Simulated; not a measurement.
# Cs2YCl6Na, BLYP: a self-consistent calculation at fixed positions

Program: an electronic-structure code (development build), plane waves with its own PAW datasets. The cell is a slab in vacuum. It was generated, and needn't be a real material.

## Input

Lengths are in Å, energies in eV and positions fractional. Keys for the starting density, mixing and convergence are left out.

```yaml
crystal:
  lattice:
    - [7.362039, 0.0, 0.0]
    - [3.763123, 6.765732, 0.0]
    - [0.0, 0.0, 21.59340626]
  atoms:
    - { symbol: Cs, position: [0.469613, 0.428607, 0.53655448] }
    - { symbol: Cs, position: [0.779937, 0.785733, 0.39525815] }
    - { symbol: "Y", position: [0.120855, 0.122357, 0.47457806] }
    - { symbol: Cl, position: [0.809549, 0.271422, 0.39629114] }
    - { symbol: Cl, position: [0.98218, 0.922728, 0.53886075] }
    - { symbol: Cl, position: [0.482078, 0.939155, 0.53455661] }
    - { symbol: Cl, position: [0.303886, 0.29317, 0.39704421] }
    - { symbol: Cl, position: [0.97504, 0.414071, 0.53423086] }
    - { symbol: Cl, position: [0.279313, 0.793089, 0.39363868] }
    - { symbol: Na, position: [0.785613, 0.766982, 0.60636132] }
kpoints:
  mp_grid: { grid: [3, 3, 1], shift: [0.0, 0.5, 0.0] }
magnetization:
  spin_polarized: false
scf:
  occupations: { method: fermi_dirac }
  lower_state_search: "off"
hamiltonian:
  pseudopotentials: { kind: paw }
  xc: blyp
efield:
  axis: 3
  dipole_correction: true
basis:
  ecutwfc: 420
```

## Result

- Free energy: -23256.6741 eV per cell, -2325.6674 eV per atom (its zero depends on the PAW datasets)
- Energy extrapolated to zero smearing: -23256.6713 eV per cell
- Valence electrons: 80
- k-points at the start of the run: 5
- Spin: not polarised

Electrons near each atom are the smooth valence density's integral over a sphere (radii in Å: Cs 1.40, Y 1.40, Cl 1.28, Na 1.40). The spheres may overlap, only waves up to 11 Å⁻¹ are summed, and the values aren't ionic charges.

| Atom | Electrons |
|---|---|
| Cs 1 | 6.66 |
| Cs 2 | 6.66 |
| Y 3 | 8.88 |
| Cl 4 | 6.20 |
| Cl 5 | 6.24 |
| Cl 6 | 6.26 |
| Cl 7 | 6.17 |
| Cl 8 | 6.32 |
| Cl 9 | 6.18 |
| Na 10 | 8.24 |

Long-wave Fourier components of the smooth valence density, as its integral over the cell times exp(-iG·r), in electrons:

| h k l | d, Å | Re | Im |
|---|---|---|---|
| 0 0 1 | 21.593 | -69.9 | -7.89 |
| 0 0 2 | 10.797 | 44.3 | 9.98 |
| 0 0 3 | 7.198 | -14.9 | -4.42 |
| 0 1 0 | 6.766 | 7.84 | 1.28 |
| 1 1 0 | 6.500 | -7.02 | -5.13 |
| 0 1 1 | 6.456 | -12.7 | -0.36 |
| 0 1 -1 | 6.456 | -1.92 | 1.21 |
| 1 0 0 | 6.434 | 7.94 | 1.70 |
| 1 1 1 | 6.224 | 2.52 | 1.18 |
| 1 1 -1 | 6.224 | 8.47 | 9.98 |
| 1 0 1 | 6.166 | -12.9 | -0.26 |
| 1 0 -1 | 6.166 | -1.81 | -0.10 |
| 0 1 2 | 5.733 | 14.7 | -3.15 |
| 0 1 -2 | 5.733 | -2.95 | -6.00 |

This state isn't known to be the ground state.
